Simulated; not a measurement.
# F2S2Ce2, PBE with spin-orbit coupling: a self-consistent calculation at fixed positions

Program: an electronic-structure code (development build), plane waves with its own PAW datasets. The cell is strained, with displaced atoms. It was generated, and needn't be a real material.

## Input

Lengths are in Å, energies in eV and positions fractional. Keys for the starting density, mixing and convergence are left out.

```yaml
crystal:
  lattice:
    - [4.092655, -0.081064, 0.004147]
    - [-0.081064, 4.157863, -0.07697]
    - [0.007217, -0.133962, 6.99081]
  atoms:
    - { symbol: F, position: [0.74915, 0.26694, 0.979847] }
    - { symbol: F, position: [0.242438, 0.762579, 0.001855] }
    - { symbol: S, position: [0.214978, 0.286012, 0.656346] }
    - { symbol: S, position: [0.744525, 0.752533, 0.348158] }
    - { symbol: Ce, position: [0.274527, 0.267337, 0.244244], spin: 1, spin_axis: [0.00103, -0.01916, 0.99982] }
    - { symbol: Ce, position: [0.75363, 0.735246, 0.768967], spin: 1, spin_axis: [0.00103, -0.01916, 0.99982] }
kpoints:
  mp_grid: { grid: [5, 4, 3], shift: [0.5, 0.0, 0.5] }
magnetization:
  noncollinear: true
  spin_orbit: true
scf:
  occupations: { method: fermi_dirac }
hamiltonian:
  pseudopotentials: { kind: paw_fr }
  xc: pbe
basis:
  ecutwfc: 420
```

## Result

- Free energy: -16595.6977 eV per cell, -2765.9496 eV per atom (its zero depends on the PAW datasets)
- Energy extrapolated to zero smearing: -16595.5272 eV per cell
- Valence electrons: 50
- k-points at the start of the run: 60
- Spin: spinor wavefunctions
- Total spin moment of the cell: about (1.2, -0.8, 0.0) μB

Electrons near each atom are the smooth valence density's integral over a sphere (radii in Å: F 0.96, S 1.32, Ce 1.40). The spheres may overlap, only waves up to 11 Å⁻¹ are summed, and the values aren't ionic charges. The spin moments are the program's own, under a smooth weight round each atom that overlaps its neighbours', so an atom can show some of a neighbour's spin and they needn't add up to the total.

| Atom | Electrons | Spin moment (x, y, z), μB |
|---|---|---|
| F 1 | 6.69 | 0.01, 0.00, 0.00 |
| F 2 | 6.69 | 0.00, 0.00, 0.00 |
| S 3 | 5.39 | -0.01, 0.01, 0.00 |
| S 4 | 5.37 | -0.01, 0.01, 0.00 |
| Ce 5 | 9.19 | 0.60, -0.37, -0.08 |
| Ce 6 | 9.20 | 0.53, -0.39, 0.10 |

Long-wave Fourier components of the smooth valence density, as the integral over the cell of the density times exp(-iG·r), in electrons:

| h k l | d, Å | Re | Im |
|---|---|---|---|
| 0 0 1 | 6.987 | 8.88 | 0.81 |
| 0 1 0 | 4.153 | -2.46 | 0.13 |
| 1 0 0 | 4.090 | 0.10 | 0.17 |
| 0 1 -1 | 3.631 | 5.47 | 1.14 |
| 1 0 1 | 3.531 | -6.83 | 2.09 |
| 1 0 -1 | 3.529 | 6.60 | -1.43 |
| 0 1 1 | 3.513 | -4.89 | -0.26 |
| 0 0 2 | 3.494 | -2.13 | 2.35 |
| 1 -1 0 | 2.973 | 3.22 | -0.74 |
| 1 1 0 | 2.859 | -2.54 | 0.06 |
| 1 -1 1 | 2.763 | -12.7 | -2.76 |
| 0 1 -2 | 2.724 | 4.69 | 0.06 |
| 1 -1 -1 | 2.709 | -11.7 | -1.11 |
| 1 1 -1 | 2.670 | 10.8 | -1.10 |

This state isn't known to be the ground state. An open f shell has many self-consistent states, and a run often ends in a higher one.
